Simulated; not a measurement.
# La2Sn2Au2, PBE: a self-consistent calculation at fixed positions

Program: an electronic-structure code (development build), plane waves with its own PAW datasets. The cell is a known structure type with other elements put in, at an estimated volume. It was generated, and needn't be a real material.

## Input

Lengths are in Å, energies in eV and positions fractional. Keys for the starting density, mixing and convergence are left out.

```yaml
crystal:
  lattice:
    - [2.358745, 4.085464, 0.0]
    - [-2.358745, 4.085464, 0.0]
    - [0.0, 0.0, 7.700476]
  atoms:
    - { symbol: La, position: [0.0, 0.0, 0.02326] }
    - { symbol: La, position: [0.0, 0.0, 0.52326] }
    - { symbol: Sn, position: [0.6667, 0.6666, 0.8014] }
    - { symbol: Sn, position: [0.3334, 0.3333, 0.3014] }
    - { symbol: Au, position: [0.6667, 0.6666, 0.22] }
    - { symbol: Au, position: [0.3334, 0.3333, 0.72] }
kpoints:
  mp_grid: { grid: [5, 5, 3], shift: [0.0, 0.0, 0.0] }
magnetization:
  spin_polarized: false
scf:
  occupations: { method: fermi_dirac }
  lower_state_search: "off"
hamiltonian:
  pseudopotentials: { kind: paw }
  xc: pbe
basis:
  ecutwfc: 420
```

## Result

- Free energy: -50852.3096 eV per cell, -8475.3849 eV per atom (its zero depends on the PAW datasets)
- Energy extrapolated to zero smearing: -50852.2907 eV per cell
- Valence electrons: 88
- k-points at the start of the run: 24
- Spin: not polarised

Electrons near each atom are the smooth valence density's integral over a sphere (radii in Å: La 1.40, Sn 1.40, Au 1.40). The spheres may overlap, only waves up to 11 Å⁻¹ are summed, and the values aren't ionic charges.

| Atom | Electrons |
|---|---|
| La 1 | 8.25 |
| La 2 | 8.25 |
| Sn 3 | 12.41 |
| Sn 4 | 12.41 |
| Au 5 | 17.94 |
| Au 6 | 17.94 |

Long-wave Fourier components of the smooth valence density, as its integral over the cell times exp(-iG·r), in electrons:

| h k l | d, Å | Re | Im |
|---|---|---|---|
| 0 1 0 | 4.085 | -12.6 | -0.01 |
| 1 0 0 | 4.085 | -12.6 | 0.01 |
| 1 1 0 | 4.085 | -12.5 | 0.00 |
| 0 0 2 | 3.850 | -30.8 | -1.78 |
| 0 1 1 | 3.609 | 7.48 | 9.62 |
| 0 1 -1 | 3.609 | -7.48 | 9.61 |
| 1 0 1 | 3.609 | 7.48 | 9.61 |
| 1 0 -1 | 3.609 | -7.48 | 9.62 |
| 1 1 1 | 3.609 | -7.48 | -9.62 |
| 1 1 -1 | 3.609 | 7.48 | -9.62 |
| 0 1 2 | 2.802 | 23.0 | -2.63 |
| 0 1 -2 | 2.802 | 23.0 | 2.65 |
| 1 0 2 | 2.802 | 23.0 | -2.65 |
| 1 0 -2 | 2.802 | 23.0 | 2.63 |

This state isn't known to be the ground state.
